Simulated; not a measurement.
# NS2Cl5Sb, r2SCAN: a self-consistent calculation at fixed positions

Program: an electronic-structure code (development build), plane waves with its own PAW datasets. The cell is a crystal's, with a point defect. It was generated, and needn't be a real material.

## Input

Lengths are in Å, energies in eV and positions fractional. Keys for the starting density, mixing and convergence are left out.

```yaml
crystal:
  lattice:
    - [0.067831, 0.035389, 6.953249]
    - [4.743103, -3.990146, 3.501271]
    - [4.677109, 3.992288, -3.412054]
  atoms:
    - { symbol: "N", position: [0.008489, 0.491745, 0.511477] }
    - { symbol: S, position: [0.188259, 0.3187, 0.69531] }
    - { symbol: S, position: [0.823009, 0.685499, 0.323864] }
    - { symbol: Cl, position: [0.293641, 0.70909, 0.293413] }
    - { symbol: Sb, position: [0.001236, 0.998407, 0.005089] }
    - { symbol: Cl, position: [0.244521, 0.175925, 0.176089] }
    - { symbol: Cl, position: [0.235204, 0.817098, 0.818317] }
    - { symbol: Cl, position: [0.763959, 0.169908, 0.176007] }
    - { symbol: Cl, position: [0.764278, 0.817349, 0.82667] }
kpoints:
  mp_grid: { grid: [4, 3, 3], shift: [0.0, 0.5, 0.5] }
magnetization:
  spin_polarized: false
scf:
  occupations: { method: fermi_dirac }
  lower_state_search: "off"
hamiltonian:
  pseudopotentials: { kind: paw }
  xc: r2scan
basis:
  ecutwfc: 500
```

## Result

- Free energy: -14115.7311 eV per cell, -1568.4146 eV per atom (its zero depends on the PAW datasets)
- Energy extrapolated to zero smearing: -14115.6643 eV per cell
- Valence electrons: 67
- k-points at the start of the run: 19
- Spin: not polarised

Electrons near each atom are the smooth valence density's integral over a sphere (radii in Å: N 1.02, S 1.32, Cl 1.28, Sb 1.40). The spheres may overlap, only waves up to 11 Å⁻¹ are summed, and the values aren't ionic charges.

| Atom | Electrons |
|---|---|
| N 1 | 5.48 |
| S 2 | 6.06 |
| S 3 | 5.72 |
| Cl 4 | 6.26 |
| Sb 5 | 13.27 |
| Cl 6 | 6.22 |
| Cl 7 | 6.24 |
| Cl 8 | 6.28 |
| Cl 9 | 6.23 |

Long-wave Fourier components of the smooth valence density, as its integral over the cell times exp(-iG·r), in electrons:

| h k l | d, Å | Re | Im |
|---|---|---|---|
| 0 0 1 | 6.106 | 13.5 | -5.60 |
| 0 1 0 | 6.104 | 13.3 | 6.15 |
| 1 1 0 | 5.646 | 5.27 | 0.89 |
| 1 0 -1 | 5.543 | 5.31 | -0.07 |
| 1 0 0 | 5.279 | 20.1 | -5.94 |
| 1 1 -1 | 5.226 | 19.5 | 6.20 |
| 0 1 1 | 4.709 | 15.8 | -1.43 |
| 0 1 -1 | 4.009 | 24.5 | -1.37 |
| 1 1 1 | 3.540 | 13.8 | -4.44 |
| 1 2 0 | 3.524 | 14.2 | 4.69 |
| 1 -1 -1 | 3.489 | 14.1 | -3.78 |
| 2 1 -1 | 3.476 | 6.78 | 0.09 |
| 1 0 -2 | 3.474 | 13.9 | 5.28 |
| 1 0 1 | 3.281 | 6.83 | 2.18 |

This state isn't known to be the ground state.
